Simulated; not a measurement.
# KErLu2, PBE: a self-consistent calculation at fixed positions

Program: an electronic-structure code (development build), plane waves with its own PAW datasets. The cell is a known structure type with other elements put in, at an estimated volume. It was generated, and needn't be a real material.

## Input

Lengths are in Å, energies in eV and positions fractional. Keys for the starting density, mixing and convergence are left out.

```yaml
crystal:
  lattice:
    - [2.061571, 3.570742, 0.0]
    - [-2.061571, 3.570742, 0.0]
    - [-2.061571, 1.190244, 7.525282]
  atoms:
    - { symbol: K, position: [0.0, 0.0, 0.0] }
    - { symbol: Er, position: [0.5, 0.0, 0.5] }
    - { symbol: Lu, position: [0.23407, 0.53186, 0.70221] }
    - { symbol: Lu, position: [0.76593, 0.46814, 0.29779] }
kpoints:
  mp_grid: { grid: [5, 5, 3], shift: [0.0, 0.5, 0.5] }
magnetization:
  spin_polarized: false
scf:
  occupations: { method: gaussian, width: 0.0352 }
  lower_state_search: "off"
hamiltonian:
  pseudopotentials: { kind: paw }
  xc: pbe
basis:
  ecutwfc: 420
```

## Result

- Free energy: -43083.9286 eV per cell, -10770.9821 eV per atom (its zero depends on the PAW datasets)
- Energy extrapolated to zero smearing: -43083.9215 eV per cell
- Valence electrons: 81
- k-points at the start of the run: 24
- Spin: not polarised

Electrons near each atom are the smooth valence density's integral over a sphere (radii in Å: K 1.40, Er 1.40, Lu 1.40). The spheres may overlap, only waves up to 11 Å⁻¹ are summed, and the values aren't ionic charges.

| Atom | Electrons |
|---|---|
| K 1 | 7.99 |
| Er 2 | 20.46 |
| Lu 3 | 23.00 |
| Lu 4 | 23.00 |

Long-wave Fourier components of the smooth valence density, as its integral over the cell times exp(-iG·r), in electrons:

| h k l | d, Å | Re | Im |
|---|---|---|---|
| 0 0 1 | 7.525 | -26.2 | 0.00 |
| 0 0 2 | 3.763 | -9.21 | 0.00 |
| 0 1 1 | 3.527 | -6.55 | 0.00 |
| 1 1 0 | 3.527 | -6.55 | 0.00 |
| 1 0 0 | 3.527 | -6.55 | 0.00 |
| 0 1 0 | 3.405 | -14.6 | 0.00 |
| 1 1 1 | 3.405 | -14.6 | 0.00 |
| 1 0 -1 | 3.405 | -14.6 | 0.00 |
| 0 1 2 | 3.018 | 51.0 | 0.00 |
| 1 1 -1 | 3.018 | 51.0 | 0.00 |
| 1 0 1 | 3.018 | 51.0 | 0.00 |
| 0 1 -1 | 2.801 | 6.71 | 0.00 |
| 1 0 -2 | 2.801 | 6.72 | 0.00 |
| 1 1 2 | 2.801 | 6.72 | 0.00 |

This state isn't known to be the ground state.
